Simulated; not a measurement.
# Cu2P4Ho2, PBE +U: a self-consistent calculation at fixed positions

Program: an electronic-structure code (development build), plane waves with its own PAW datasets. The cell matches entry 1531904 of the Crystallography Open Database, at 1.049 times its volume per atom.

## Input

Lengths are in Å, energies in eV and positions fractional. Keys for the starting density, mixing and convergence are left out.

```yaml
crystal:
  lattice:
    - [2.67892378, 2.69518124, 0.0]
    - [2.67892378, -2.69518124, 0.0]
    - [0.0, 0.0, -9.80019719]
  atoms:
    - { symbol: Cu, position: [0.25, 0.25, 0.5], spin: 1.0 }
    - { symbol: Cu, position: [0.75, 0.75, 0.5], spin: -1.0 }
    - { symbol: P, position: [0.25, 0.25, 0.0] }
    - { symbol: P, position: [0.75, 0.75, 0.0] }
    - { symbol: Ho, position: [0.25, 0.75, 0.765], spin: 4.0 }
    - { symbol: Ho, position: [0.75, 0.25, 0.235], spin: -4.0 }
    - { symbol: P, position: [0.25, 0.75, 0.3403] }
    - { symbol: P, position: [0.75, 0.25, 0.6597] }
kpoints:
  mp_grid: { grid: [5, 5, 2], shift: [0.5, 0.5, 0.5] }
magnetization:
  spin_polarized: true
scf:
  occupations: { method: fermi_dirac, width: 0.0549 }
hamiltonian:
  pseudopotentials: { kind: paw }
  xc: pbe
  hubbard:
    projectors: all-electron-ortho-atomic
    sites: [{ species: Cu, l: d, u: 3.42, j: 0.65 }]
basis:
  ecutwfc: 420
```

## Result

- Free energy: -38917.3547 eV per cell, -4864.6693 eV per atom (its zero depends on the PAW datasets)
- Energy extrapolated to zero smearing: -38917.3309 eV per cell
- Valence electrons: 100
- k-points at the start of the run: 13
- Spin: collinear
- Total spin moment of the cell: about 0.0 μB

Electrons near each atom are the smooth valence density's integral over a sphere (radii in Å: Cu 1.40, P 1.39, Ho 1.40). The spheres may overlap, only waves up to 11 Å⁻¹ are summed, and the values aren't ionic charges. The spin moments are the program's own, from other spheres that don't overlap.

| Atom | Electrons | Spin moment, μB |
|---|---|---|
| Cu 1 | 18.80 | 0.00 |
| Cu 2 | 18.80 | 0.00 |
| P 3 | 4.34 | 0.00 |
| P 4 | 4.34 | 0.00 |
| Ho 5 | 18.87 | 3.75 |
| Ho 6 | 18.87 | -3.75 |
| P 7 | 4.66 | -0.01 |
| P 8 | 4.66 | 0.01 |

Long-wave Fourier components of the smooth valence density, as its integral over the cell times exp(-iG·r), in electrons:

| h k l | d, Å | Re | Im |
|---|---|---|---|
| 0 0 1 | 9.800 | -29.0 | 0.00 |
| 0 0 2 | 4.900 | 3.97 | 0.00 |
| 0 1 1 | 3.543 | -25.5 | 0.00 |
| 0 1 -1 | 3.543 | 25.5 | 0.00 |
| 1 0 1 | 3.543 | 25.5 | 0.00 |
| 1 0 -1 | 3.543 | -25.5 | 0.00 |
| 0 0 3 | 3.267 | -29.9 | 0.00 |
| 0 1 2 | 3.003 | -8.29 | 0.00 |
| 0 1 -2 | 3.003 | 8.29 | 0.00 |
| 1 0 2 | 3.003 | 8.29 | 0.00 |
| 1 0 -2 | 3.003 | -8.29 | 0.00 |
| 1 -1 0 | 2.695 | 2.83 | 0.00 |
| 1 1 0 | 2.679 | -2.91 | 0.00 |
| 1 -1 1 | 2.599 | -25.7 | 0.00 |

This state isn't known to be the ground state. An open f shell has many self-consistent states, and a run often ends in a higher one.
